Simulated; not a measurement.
# Sb4Lu2, r2SCAN: a self-consistent calculation at fixed positions

Program: an electronic-structure code (development build), plane waves with its own PAW datasets. The cell is a known structure type with other elements put in, at an estimated volume. It was generated, and needn't be a real material.

## Input

Lengths are in Å, energies in eV and positions fractional. Keys for the starting density, mixing and convergence are left out.

```yaml
crystal:
  lattice:
    - [0.0, 4.190672, 4.190672]
    - [4.190672, 0.0, 4.190672]
    - [4.190672, 4.190672, 0.0]
  atoms:
    - { symbol: Sb, position: [0.625, 0.625, 0.625] }
    - { symbol: Sb, position: [0.125, 0.625, 0.625] }
    - { symbol: Sb, position: [0.625, 0.625, 0.125] }
    - { symbol: Sb, position: [0.625, 0.125, 0.625] }
    - { symbol: Lu, position: [0.0, 0.0, 0.0] }
    - { symbol: Lu, position: [0.25, 0.25, 0.25] }
kpoints:
  mp_grid: { grid: [4, 4, 4], shift: [0.0, 0.0, 0.0] }
magnetization:
  spin_polarized: false
scf:
  occupations: { method: gaussian, width: 0.051 }
  lower_state_search: "off"
hamiltonian:
  pseudopotentials: { kind: paw }
  xc: r2scan
basis:
  ecutwfc: 500
```

## Result

- Free energy: -55483.1099 eV per cell, -9247.1850 eV per atom (its zero depends on the PAW datasets)
- Energy extrapolated to zero smearing: -55483.1002 eV per cell
- Valence electrons: 110
- k-points at the start of the run: 8
- Spin: not polarised

Electrons near each atom are the smooth valence density's integral over a sphere (radii in Å: Sb 1.40, Lu 1.40). The spheres may overlap, only waves up to 11 Å⁻¹ are summed, and the values aren't ionic charges.

| Atom | Electrons |
|---|---|
| Sb 1 | 13.21 |
| Sb 2 | 13.21 |
| Sb 3 | 13.21 |
| Sb 4 | 13.21 |
| Lu 5 | 22.74 |
| Lu 6 | 22.74 |

Long-wave Fourier components of the smooth valence density, as its integral over the cell times exp(-iG·r), in electrons:

| h k l | d, Å | Re | Im |
|---|---|---|---|
| 0 1 0 | 4.839 | 4.25 | -4.25 |
| 1 0 0 | 4.839 | 4.25 | -4.25 |
| 0 0 1 | 4.839 | 4.25 | -4.25 |
| 1 1 1 | 4.839 | 4.25 | 4.25 |
| 1 -1 0 | 2.963 | 33.9 | 0.00 |
| 0 1 -1 | 2.963 | 33.9 | 0.00 |
| 1 0 -1 | 2.963 | 33.9 | 0.00 |
| 1 1 2 | 2.963 | 33.9 | 0.00 |
| 1 2 1 | 2.963 | 33.9 | 0.00 |
| 2 1 1 | 2.963 | 33.9 | 0.00 |
| 0 1 2 | 2.527 | 26.0 | 26.0 |
| 0 2 1 | 2.527 | 26.0 | 26.0 |
| 1 0 2 | 2.527 | 26.0 | 26.0 |
| 1 1 -1 | 2.527 | 26.0 | -26.0 |

This state isn't known to be the ground state.
